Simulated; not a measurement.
# F2N2H4, r2SCAN: a self-consistent calculation at fixed positions

Program: an electronic-structure code (development build), plane waves with its own PAW datasets. The cell is a crystal's, with a point defect. It was generated, and needn't be a real material. It carries a charge of -1 e.

## Input

Lengths are in Å, energies in eV and positions fractional. Keys for the starting density, mixing and convergence are left out.

```yaml
crystal:
  lattice:
    - [-0.003356, 3.217265, -0.007977]
    - [5.339786, -1.614156, 0.046061]
    - [1.324821, 0.010505, -4.832245]
  atoms:
    - { symbol: F, position: [0.885525, 0.766761, 0.760241] }
    - { symbol: F, position: [0.133795, 0.244955, 0.242871] }
    - { symbol: "N", position: [0.605316, 0.203808, 0.78606] }
    - { symbol: "N", position: [0.403053, 0.772872, 0.232659] }
    - { symbol: H, position: [0.593901, 0.22492, 0.56604] }
    - { symbol: H, position: [0.385364, 0.784644, 0.420595] }
    - { symbol: H, position: [0.697871, 0.390972, 0.768867] }
    - { symbol: H, position: [0.319396, 0.604938, 0.227833] }
kpoints:
  mp_grid: { grid: [6, 4, 4], shift: [0.5, 0.5, 0.0] }
magnetization:
  spin_polarized: false
scf:
  occupations: { method: fermi_dirac, width: 0.1402 }
  lower_state_search: "off"
hamiltonian:
  pseudopotentials: { kind: paw }
  xc: r2scan
total_charge: -1
basis:
  ecutwfc: 500
```

## Result

- Free energy: -2444.5701 eV per cell, -305.5713 eV per atom (its zero depends on the PAW datasets)
- Energy extrapolated to zero smearing: -2444.4161 eV per cell
- Valence electrons: 29
- k-points at the start of the run: 48
- Spin: not polarised

Electrons near each atom are the smooth valence density's integral over a sphere (radii in Å: F 0.96, N 1.02, H 0.66). The spheres may overlap, only waves up to 11 Å⁻¹ are summed, and the values aren't ionic charges.

| Atom | Electrons |
|---|---|
| F 1 | 6.59 |
| F 2 | 6.60 |
| N 3 | 4.91 |
| N 4 | 5.12 |
| H 5 | 0.86 |
| H 6 | 1.07 |
| H 7 | 1.05 |
| H 8 | 1.22 |

Long-wave Fourier components of the smooth valence density, as the integral over the cell of the density times exp(-iG·r), in electrons:

| h k l | d, Å | Re | Im |
|---|---|---|---|
| 0 1 0 | 5.159 | 2.03 | 0.11 |
| 0 0 1 | 4.843 | 1.15 | -0.18 |
| 0 1 1 | 4.094 | -3.27 | 0.72 |
| 0 1 -1 | 3.150 | 3.60 | -1.07 |
| 1 -1 0 | 3.074 | 1.98 | 0.31 |
| 1 0 0 | 3.068 | 0.99 | -0.38 |
| 1 0 1 | 2.692 | -11.9 | 1.00 |
| 1 -1 -1 | 2.684 | -11.9 | 0.38 |
| 0 2 0 | 2.580 | -15.6 | 0.06 |
| 0 2 1 | 2.567 | -0.28 | 0.32 |
| 1 -1 1 | 2.515 | 11.6 | -0.59 |
| 1 0 -1 | 2.502 | 11.5 | -0.30 |
| 0 1 2 | 2.447 | -0.83 | -0.01 |
| 0 0 2 | 2.421 | -14.7 | 0.77 |

This state isn't known to be the ground state.
